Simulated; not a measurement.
# S8Sm4Cu4, PBE: a self-consistent calculation at fixed positions

Program: an electronic-structure code (development build), plane waves with its own PAW datasets. The cell matches entry 1534063 of the Crystallography Open Database, at 0.972 times its volume per atom.

## Input

Lengths are in Å, energies in eV and positions fractional. Keys for the starting density, mixing and convergence are left out.

```yaml
crystal:
  lattice:
    - [6.410297, 0.0, 0.0]
    - [0.0, 7.040976, 0.0]
    - [-0.975566, 0.0, 6.644244]
  atoms:
    - { symbol: S, position: [0.57828, 0.27193, 0.0003] }
    - { symbol: S, position: [0.42172, 0.77193, 0.4997] }
    - { symbol: S, position: [0.42172, 0.72807, 0.9997] }
    - { symbol: S, position: [0.57828, 0.22807, 0.5003] }
    - { symbol: Sm, position: [0.30683, 0.05142, 0.19725] }
    - { symbol: Sm, position: [0.69317, 0.55142, 0.30275] }
    - { symbol: Sm, position: [0.69317, 0.94858, 0.80275] }
    - { symbol: Sm, position: [0.30683, 0.44858, 0.69725] }
    - { symbol: S, position: [0.08924, 0.38443, 0.28228] }
    - { symbol: S, position: [0.91076, 0.88443, 0.21772] }
    - { symbol: S, position: [0.91076, 0.61557, 0.71772] }
    - { symbol: S, position: [0.08924, 0.11557, 0.78228] }
    - { symbol: Cu, position: [0.08809, 0.65574, 0.06171] }
    - { symbol: Cu, position: [0.91191, 0.15574, 0.43829] }
    - { symbol: Cu, position: [0.91191, 0.34426, 0.93829] }
    - { symbol: Cu, position: [0.08809, 0.84426, 0.56171] }
kpoints:
  mp_grid: { grid: [3, 3, 3], shift: [0.5, 0.5, 0.0] }
magnetization:
  spin_polarized: false
scf:
  occupations: { method: fermi_dirac }
  lower_state_search: "off"
hamiltonian:
  pseudopotentials: { kind: paw }
  xc: pbe
basis:
  ecutwfc: 420
```

## Result

- Free energy: -66698.9409 eV per cell, -4168.6838 eV per atom (its zero depends on the PAW datasets)
- Energy extrapolated to zero smearing: -66697.3818 eV per cell
- Valence electrons: 188
- k-points at the start of the run: 10
- Spin: not polarised

Electrons near each atom are the smooth valence density's integral over a sphere (radii in Å: S 1.32, Sm 1.40, Cu 1.40). The spheres may overlap, only waves up to 11 Å⁻¹ are summed, and the values aren't ionic charges.

| Atom | Electrons |
|---|---|
| S 1 | 5.46 |
| S 2 | 5.46 |
| S 3 | 5.46 |
| S 4 | 5.46 |
| Sm 5 | 13.71 |
| Sm 6 | 13.71 |
| Sm 7 | 13.71 |
| Sm 8 | 13.71 |
| S 9 | 5.47 |
| S 10 | 5.47 |
| S 11 | 5.47 |
| S 12 | 5.47 |
| Cu 13 | 18.74 |
| Cu 14 | 18.74 |
| Cu 15 | 18.74 |
| Cu 16 | 18.74 |

Long-wave Fourier components of the smooth valence density, as its integral over the cell times exp(-iG·r), in electrons:

| h k l | d, Å | Re | Im |
|---|---|---|---|
| 1 0 0 | 6.342 | 40.6 | 0.00 |
| 0 1 1 | 4.832 | -19.8 | 0.00 |
| 0 1 -1 | 4.832 | -19.8 | 0.00 |
| 1 1 0 | 4.712 | 17.2 | 0.00 |
| 1 -1 0 | 4.712 | -17.2 | 0.00 |
| 1 1 -1 | 4.056 | -5.63 | 0.00 |
| 1 -1 -1 | 4.056 | -5.63 | 0.00 |
| 1 1 1 | 3.662 | -50.6 | 0.00 |
| 1 -1 1 | 3.662 | -50.6 | 0.00 |
| 0 2 0 | 3.521 | -3.10 | 0.00 |
| 0 0 2 | 3.322 | 14.5 | 0.00 |
| 2 0 0 | 3.171 | 10.7 | 0.00 |
| 1 0 -2 | 3.136 | 67.1 | 0.00 |
| 0 2 1 | 3.111 | -30.2 | 0.00 |

This state isn't known to be the ground state.
